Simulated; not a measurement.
# BeSi2Os2, PBE: a self-consistent calculation at fixed positions

Program: an electronic-structure code (development build), plane waves with its own PAW datasets. The cell is a known structure type with other elements put in, then strained and with its atoms displaced. It was generated, and needn't be a real material.

## Input

Lengths are in Å, energies in eV and positions fractional. Keys for the starting density, mixing and convergence are left out.

```yaml
crystal:
  lattice:
    - [-0.004328, 3.744468, -0.038953]
    - [3.908445, -0.004328, 0.003685]
    - [1.947847, 1.914588, -4.606188]
  atoms:
    - { symbol: Be, position: [0.941775, 0.005362, 0.021942] }
    - { symbol: Si, position: [0.367562, 0.368782, 0.243363] }
    - { symbol: Si, position: [0.632208, 0.669979, 0.735457] }
    - { symbol: Os, position: [0.648433, 0.204228, 0.533771] }
    - { symbol: Os, position: [0.233684, 0.710896, 0.542647] }
kpoints:
  mp_grid: { grid: [5, 5, 4], shift: [0.0, 0.5, 0.0] }
magnetization:
  spin_polarized: false
scf:
  occupations: { method: fermi_dirac }
  lower_state_search: "off"
hamiltonian:
  pseudopotentials: { kind: paw }
  xc: pbe
basis:
  ecutwfc: 420
```

## Result

- Free energy: -24127.5747 eV per cell, -4825.5149 eV per atom (its zero depends on the PAW datasets)
- Energy extrapolated to zero smearing: -24127.5357 eV per cell
- Valence electrons: 42
- k-points at the start of the run: 51
- Spin: not polarised

Electrons near each atom are the smooth valence density's integral over a sphere (radii in Å: Be 1.31, Si 1.40, Os 1.40). The spheres may overlap, only waves up to 11 Å⁻¹ are summed, and the values aren't ionic charges.

| Atom | Electrons |
|---|---|
| Be 1 | 1.34 |
| Si 2 | 4.50 |
| Si 3 | 6.04 |
| Os 4 | 15.93 |
| Os 5 | 15.86 |

Long-wave Fourier components of the smooth valence density, as its integral over the cell times exp(-iG·r), in electrons:

| h k l | d, Å | Re | Im |
|---|---|---|---|
| 0 0 1 | 4.588 | -23.2 | 5.82 |
| 0 1 0 | 3.598 | -0.80 | 0.36 |
| 0 1 1 | 3.593 | -3.11 | -0.03 |
| 1 0 1 | 3.491 | 4.46 | 0.76 |
| 1 0 0 | 3.442 | -6.66 | -1.74 |
| 1 -1 0 | 2.707 | -13.9 | -1.28 |
| 1 1 1 | 2.701 | -12.4 | -6.16 |
| 0 1 -1 | 2.411 | 1.06 | -0.15 |
| 0 1 2 | 2.407 | 1.90 | -0.38 |
| 1 0 2 | 2.392 | -3.54 | 0.56 |
| 1 -1 1 | 2.348 | 12.7 | -1.70 |
| 1 0 -1 | 2.346 | 3.41 | 1.82 |
| 1 1 2 | 2.341 | 12.6 | 2.08 |
| 1 -1 -1 | 2.315 | 12.3 | 4.34 |

This state isn't known to be the ground state.
